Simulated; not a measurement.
# Ir4Sb4S4, RPBE: a self-consistent calculation at fixed positions

Program: an electronic-structure code (development build), plane waves with its own PAW datasets. The cell is a known structure type with other elements put in, at an estimated volume. It was generated, and needn't be a real material.

## Input

Lengths are in Å, energies in eV and positions fractional. Keys for the starting density, mixing and convergence are left out.

```yaml
crystal:
  lattice:
    - [6.15164469, 0.0, 0.0]
    - [0.0, 6.05967691, 0.0]
    - [2.317382, 0.0, 5.69846721]
  atoms:
    - { symbol: Ir, position: [0.7, 0.015, 0.3] }
    - { symbol: Ir, position: [0.3, 0.515, 0.2] }
    - { symbol: Ir, position: [0.3, 0.985, 0.7] }
    - { symbol: Ir, position: [0.7, 0.485, 0.8] }
    - { symbol: Sb, position: [0.148, 0.13, 0.132] }
    - { symbol: Sb, position: [0.852, 0.63, 0.368] }
    - { symbol: Sb, position: [0.852, 0.87, 0.868] }
    - { symbol: Sb, position: [0.148, 0.37, 0.632] }
    - { symbol: S, position: [0.645, 0.144, 0.667] }
    - { symbol: S, position: [0.355, 0.644, 0.833] }
    - { symbol: S, position: [0.355, 0.856, 0.333] }
    - { symbol: S, position: [0.645, 0.356, 0.167] }
kpoints:
  mp_grid: { grid: [3, 3, 3], shift: [0.0, 0.5, 0.0] }
magnetization:
  spin_polarized: false
scf:
  occupations: { method: fermi_dirac }
  lower_state_search: "off"
hamiltonian:
  pseudopotentials: { kind: paw }
  xc: rpbe
total_charge: -2
basis:
  ecutwfc: 420
```

## Result

- Free energy: -77356.4272 eV per cell, -6446.3689 eV per atom (its zero depends on the PAW datasets)
- Energy extrapolated to zero smearing: -77356.2829 eV per cell
- Valence electrons: 154
- k-points at the start of the run: 10
- Spin: not polarised

Electrons near each atom are the smooth valence density's integral over a sphere (radii in Å: Ir 1.40, Sb 1.40, S 1.32). The spheres may overlap, only waves up to 11 Å⁻¹ are summed, and the values aren't ionic charges.

| Atom | Electrons |
|---|---|
| Ir 1 | 16.64 |
| Ir 2 | 16.64 |
| Ir 3 | 16.64 |
| Ir 4 | 16.64 |
| Sb 5 | 13.40 |
| Sb 6 | 13.40 |
| Sb 7 | 13.40 |
| Sb 8 | 13.40 |
| S 9 | 5.90 |
| S 10 | 5.90 |
| S 11 | 5.90 |
| S 12 | 5.90 |

Long-wave Fourier components of the smooth valence density, as its integral over the cell times exp(-iG·r), in electrons:

| h k l | d, Å | Re | Im |
|---|---|---|---|
| 1 0 0 | 5.699 | 0.68 | 0.00 |
| 0 1 1 | 4.151 | 0.05 | 0.00 |
| 0 1 -1 | 4.151 | 0.05 | 0.00 |
| 1 1 0 | 4.151 | -11.7 | 0.00 |
| 1 -1 0 | 4.151 | 11.7 | 0.00 |
| 1 1 1 | 3.904 | 40.0 | 0.00 |
| 1 -1 1 | 3.904 | 40.0 | 0.00 |
| 1 0 2 | 3.049 | -32.4 | 0.00 |
| 0 2 0 | 3.030 | 35.1 | 0.00 |
| 1 1 -1 | 2.988 | -1.83 | 0.00 |
| 1 -1 -1 | 2.988 | -1.83 | 0.00 |
| 0 0 2 | 2.849 | -38.6 | 0.00 |
| 2 0 0 | 2.849 | -42.9 | 0.00 |
| 1 1 2 | 2.724 | -14.8 | 0.00 |

This state isn't known to be the ground state.
